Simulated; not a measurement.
# Tl4Nd2Mg2, PBE: a self-consistent calculation at fixed positions

Program: an electronic-structure code (development build), plane waves with its own PAW datasets. The cell is a known structure type with other elements put in, then strained and with its atoms displaced. It was generated, and needn't be a real material.

## Input

Lengths are in Å, energies in eV and positions fractional. Keys for the starting density, mixing and convergence are left out.

```yaml
crystal:
  lattice:
    - [4.413248, -0.115318, -0.069017]
    - [-0.115318, 4.570312, -0.045988]
    - [-0.147858, -0.09852, 9.795746]
  atoms:
    - { symbol: Tl, position: [0.260108, 0.271816, 0.818803], spin: 0.0 }
    - { symbol: Tl, position: [0.761894, 0.752778, 0.177858], spin: 0.0 }
    - { symbol: Nd, position: [0.734041, 0.725272, 0.754246], spin: 3.0 }
    - { symbol: Nd, position: [0.256766, 0.260403, 0.235269], spin: 3.0 }
    - { symbol: Tl, position: [0.798832, 0.253583, 0.492117], spin: 0.0 }
    - { symbol: Tl, position: [0.24111, 0.741144, 0.504695], spin: 0.0 }
    - { symbol: Mg, position: [0.774356, 0.261798, 0.995736], spin: 0.0 }
    - { symbol: Mg, position: [0.247472, 0.723392, 0.005363], spin: 0.0 }
kpoints:
  mp_grid: { grid: [4, 4, 2], shift: [0.0, 0.5, 0.0] }
magnetization:
  spin_polarized: true
scf:
  occupations: { method: fermi_dirac, width: 0.0361 }
hamiltonian:
  pseudopotentials: { kind: paw }
  xc: pbe
basis:
  ecutwfc: 420
```

## Result

- Free energy: -64286.2455 eV per cell, -8035.7807 eV per atom (its zero depends on the PAW datasets)
- Energy extrapolated to zero smearing: -64286.2186 eV per cell
- Valence electrons: 100
- k-points at the start of the run: 16
- Spin: collinear
- Total spin moment of the cell: about 7.7 μB

Electrons near each atom are the smooth valence density's integral over a sphere (radii in Å: Tl 1.40, Nd 1.40, Mg 1.40). The spheres may overlap, only waves up to 11 Å⁻¹ are summed, and the values aren't ionic charges. The spin moments are the program's own, from other spheres that don't overlap.

| Atom | Electrons | Spin moment, μB |
|---|---|---|
| Tl 1 | 11.53 | 0.01 |
| Tl 2 | 11.52 | 0.01 |
| Nd 3 | 11.62 | 3.37 |
| Nd 4 | 11.62 | 3.40 |
| Tl 5 | 11.34 | 0.06 |
| Tl 6 | 11.34 | 0.05 |
| Mg 7 | 9.16 | 0.01 |
| Mg 8 | 9.18 | 0.01 |

Long-wave Fourier components of the smooth valence density, as its integral over the cell times exp(-iG·r), in electrons:

| h k l | d, Å | Re | Im |
|---|---|---|---|
| 0 0 1 | 9.791 | 6.81 | -0.15 |
| 0 0 2 | 4.895 | 4.00 | -1.34 |
| 0 1 0 | 4.565 | -6.07 | -0.12 |
| 1 0 0 | 4.407 | 3.54 | -0.56 |
| 0 1 -1 | 4.172 | -0.12 | 1.61 |
| 0 1 1 | 4.104 | -3.44 | -2.55 |
| 1 0 -1 | 4.067 | -0.65 | 1.66 |
| 1 0 1 | 3.972 | -2.95 | -1.84 |
| 0 1 -2 | 3.375 | -12.5 | 0.91 |
| 1 0 -2 | 3.328 | -3.00 | 0.25 |
| 0 1 2 | 3.304 | 11.9 | -0.75 |
| 0 0 3 | 3.264 | -17.6 | -1.34 |
| 1 -1 0 | 3.256 | 0.05 | 3.70 |
| 1 0 2 | 3.225 | 12.6 | -0.80 |

This state isn't known to be the ground state. An open f shell has many self-consistent states, and a run often ends in a higher one.
